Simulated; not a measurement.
# K2Li2S2C8, r2SCAN: a self-consistent calculation at fixed positions

Program: an electronic-structure code (development build), plane waves with its own PAW datasets. The cell is a known structure type with other elements put in, at an estimated volume. It was generated, and needn't be a real material.

## Input

Lengths are in Å, energies in eV and positions fractional. Keys for the starting density, mixing and convergence are left out.

```yaml
crystal:
  lattice:
    - [2.586547, 4.480026, 0.0]
    - [-2.586547, 4.480026, 0.0]
    - [0.0, 0.0, 8.59895]
  atoms:
    - { symbol: K, position: [0.0, 0.0, 0.0] }
    - { symbol: K, position: [0.0, 0.0, 0.5] }
    - { symbol: Li, position: [0.33333, 0.33334, 0.311] }
    - { symbol: Li, position: [0.66667, 0.66666, 0.811] }
    - { symbol: S, position: [0.33333, 0.33334, 0.70785] }
    - { symbol: S, position: [0.66667, 0.66666, 0.20785] }
    - { symbol: C, position: [0.33333, 0.33334, 0.5411] }
    - { symbol: C, position: [0.66667, 0.66666, 0.0411] }
    - { symbol: C, position: [0.3589, 0.0622, 0.7615] }
    - { symbol: C, position: [0.9378, 0.4211, 0.2615] }
    - { symbol: C, position: [0.5789, 0.3589, 0.7615] }
    - { symbol: C, position: [0.6411, 0.9378, 0.2615] }
    - { symbol: C, position: [0.0622, 0.5789, 0.7615] }
    - { symbol: C, position: [0.4211, 0.6411, 0.2615] }
kpoints:
  mp_grid: { grid: [4, 4, 2], shift: [0.0, 0.0, 0.0] }
magnetization:
  spin_polarized: false
scf:
  occupations: { method: fermi_dirac, width: 0.0786 }
  lower_state_search: "off"
hamiltonian:
  pseudopotentials: { kind: paw }
  xc: r2scan
total_charge: 1
basis:
  ecutwfc: 500
```

## Result

- Free energy: -7284.6649 eV per cell, -520.3332 eV per atom (its zero depends on the PAW datasets)
- Energy extrapolated to zero smearing: -7284.5457 eV per cell
- Valence electrons: 67
- k-points at the start of the run: 8
- Spin: not polarised

Electrons near each atom are the smooth valence density's integral over a sphere (radii in Å: K 1.40, Li 1.40, S 1.32, C 1.06). The spheres may overlap, only waves up to 11 Å⁻¹ are summed, and the values aren't ionic charges.

| Atom | Electrons |
|---|---|
| K 1 | 7.85 |
| K 2 | 7.85 |
| Li 3 | 3.95 |
| Li 4 | 3.95 |
| S 5 | 9.49 |
| S 6 | 9.49 |
| C 7 | 4.06 |
| C 8 | 4.06 |
| C 9 | 4.11 |
| C 10 | 4.11 |
| C 11 | 4.11 |
| C 12 | 4.11 |
| C 13 | 4.11 |
| C 14 | 4.11 |

Long-wave Fourier components of the smooth valence density, as its integral over the cell times exp(-iG·r), in electrons:

| h k l | d, Å | Re | Im |
|---|---|---|---|
| 1 0 0 | 4.480 | 0.15 | 0.00 |
| 1 1 0 | 4.480 | 0.15 | 0.00 |
| 0 1 0 | 4.480 | 0.15 | 0.00 |
| 0 0 2 | 4.300 | -9.93 | -0.95 |
| 1 0 1 | 3.973 | 7.68 | 7.75 |
| 1 0 -1 | 3.973 | -7.68 | 7.75 |
| 1 1 1 | 3.973 | -7.68 | -7.75 |
| 1 1 -1 | 3.973 | 7.68 | -7.75 |
| 0 1 1 | 3.973 | 7.68 | 7.75 |
| 0 1 -1 | 3.973 | -7.68 | 7.75 |
| 0 1 2 | 3.102 | 14.8 | 0.79 |
| 0 1 -2 | 3.102 | 14.8 | -0.79 |
| 1 0 2 | 3.102 | 14.8 | 0.79 |
| 1 0 -2 | 3.102 | 14.8 | -0.79 |

This state isn't known to be the ground state.
